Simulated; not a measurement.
# BrCuGa3, a composed functional: a self-consistent calculation at fixed positions

Program: an electronic-structure code (development build), plane waves with its own PAW datasets. The cell is a known structure type with other elements put in, at an estimated volume. It was generated, and needn't be a real material.

## Input

Lengths are in Å, energies in eV and positions fractional. Keys for the starting density, mixing and convergence are left out.

```yaml
crystal:
  lattice:
    - [0.0, 4.261929, 0.0]
    - [4.261929, 0.0, 0.0]
    - [2.130964, 2.130964, -5.197549]
  atoms:
    - { symbol: Br, position: [0.1336, 0.1336, 0.7328] }
    - { symbol: Cu, position: [0.5204, 0.5204, 0.9592] }
    - { symbol: Ga, position: [0.8827, 0.3827, 0.2346] }
    - { symbol: Ga, position: [0.3827, 0.8827, 0.2346] }
    - { symbol: Ga, position: [0.7515, 0.7515, 0.497] }
kpoints:
  mp_grid: { grid: [5, 5, 4], shift: [0.0, 0.0, 0.0] }
magnetization:
  spin_polarized: false
scf:
  occupations: { method: fermi_dirac, width: 0.0596 }
  lower_state_search: "off"
hamiltonian:
  pseudopotentials: { kind: paw }
  xc: { exchange: r2scan, correlation: pbesol }
basis:
  ecutwfc: 500
```

## Result

- Free energy: -20820.3287 eV per cell, -4164.0657 eV per atom (its zero depends on the PAW datasets)
- Energy extrapolated to zero smearing: -20820.3166 eV per cell
- Valence electrons: 65
- k-points at the start of the run: 33
- Spin: not polarised

Electrons near each atom are the smooth valence density's integral over a sphere (radii in Å: Br 1.40, Cu 1.40, Ga 1.40). The spheres may overlap, only waves up to 11 Å⁻¹ are summed, and the values aren't ionic charges.

| Atom | Electrons |
|---|---|
| Br 1 | 6.04 |
| Cu 2 | 18.57 |
| Ga 3 | 12.00 |
| Ga 4 | 12.00 |
| Ga 5 | 12.21 |

Long-wave Fourier components of the smooth valence density, as its integral over the cell times exp(-iG·r), in electrons:

| h k l | d, Å | Re | Im |
|---|---|---|---|
| 0 0 1 | 5.197 | 6.98 | -13.0 |
| 0 1 0 | 3.943 | -13.1 | 9.23 |
| 0 1 1 | 3.943 | -13.1 | -9.23 |
| 1 0 0 | 3.943 | -13.1 | 9.23 |
| 1 0 1 | 3.943 | -13.1 | -9.23 |
| 1 1 1 | 3.014 | 8.56 | 0.00 |
| 1 -1 0 | 3.014 | 8.56 | 0.00 |
| 0 1 2 | 2.689 | -15.0 | 4.71 |
| 0 1 -1 | 2.689 | -15.0 | -4.70 |
| 1 0 2 | 2.689 | -15.0 | 4.71 |
| 1 0 -1 | 2.689 | -15.0 | -4.70 |
| 1 1 0 | 2.607 | 2.99 | -22.0 |
| 1 1 2 | 2.607 | 2.98 | 22.0 |
| 1 -1 1 | 2.607 | 2.98 | 22.0 |

This state isn't known to be the ground state.
